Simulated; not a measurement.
# Ni2Cd2, r2SCAN: a self-consistent calculation at fixed positions

Program: an electronic-structure code (development build), plane waves with its own PAW datasets. The cell is a known structure type with other elements put in, at an estimated volume. It was generated, and needn't be a real material.

## Input

Lengths are in Å, energies in eV and positions fractional. Keys for the starting density, mixing and convergence are left out.

```yaml
crystal:
  lattice:
    - [2.7993706, 0.0, 0.0]
    - [0.0, 2.7993706, 0.0]
    - [0.0, 0.0, 8.63139202]
  atoms:
    - { symbol: Ni, position: [0.0, 0.5, 0.608] }
    - { symbol: Ni, position: [0.5, 0.0, 0.392] }
    - { symbol: Cd, position: [0.0, 0.5, 0.13] }
    - { symbol: Cd, position: [0.5, 0.0, 0.87] }
kpoints:
  mp_grid: { grid: [6, 6, 2], shift: [0.5, 0.5, 0.5] }
magnetization:
  spin_polarized: false
scf:
  occupations: { method: fermi_dirac, width: 0.0137 }
  lower_state_search: "off"
hamiltonian:
  pseudopotentials: { kind: paw }
  xc: r2scan
basis:
  ecutwfc: 500
```

## Result

- Free energy: -28225.1965 eV per cell, -7056.2991 eV per atom (its zero depends on the PAW datasets)
- Energy extrapolated to zero smearing: -28225.1937 eV per cell
- Valence electrons: 76
- k-points at the start of the run: 6
- Spin: not polarised

Electrons near each atom are the smooth valence density's integral over a sphere (radii in Å: Ni 1.38, Cd 1.40). The spheres may overlap, only waves up to 11 Å⁻¹ are summed, and the values aren't ionic charges.

| Atom | Electrons |
|---|---|
| Ni 1 | 17.22 |
| Ni 2 | 17.22 |
| Cd 3 | 18.88 |
| Cd 4 | 18.88 |

Long-wave Fourier components of the smooth valence density, as its integral over the cell times exp(-iG·r), in electrons:

| h k l | d, Å | Re | Im |
|---|---|---|---|
| 0 0 1 | 8.631 | -1.13 | 0.00 |
| 0 0 2 | 4.316 | 4.56 | 0.00 |
| 0 0 3 | 2.877 | -8.13 | 0.00 |
| 0 1 1 | 2.663 | 0.00 | 1.89 |
| 0 1 -1 | 2.663 | 0.00 | -1.89 |
| 1 0 1 | 2.663 | 0.00 | -1.89 |
| 1 0 -1 | 2.663 | 0.00 | 1.89 |
| 0 1 2 | 2.349 | 0.00 | 45.0 |
| 0 1 -2 | 2.349 | 0.00 | -45.0 |
| 1 0 2 | 2.349 | 0.00 | -45.0 |
| 1 0 -2 | 2.349 | 0.00 | 45.0 |
| 0 0 4 | 2.158 | -40.3 | 0.00 |
| 0 1 3 | 2.006 | 0.00 | -6.98 |
| 0 1 -3 | 2.006 | 0.00 | 6.98 |

This state isn't known to be the ground state.
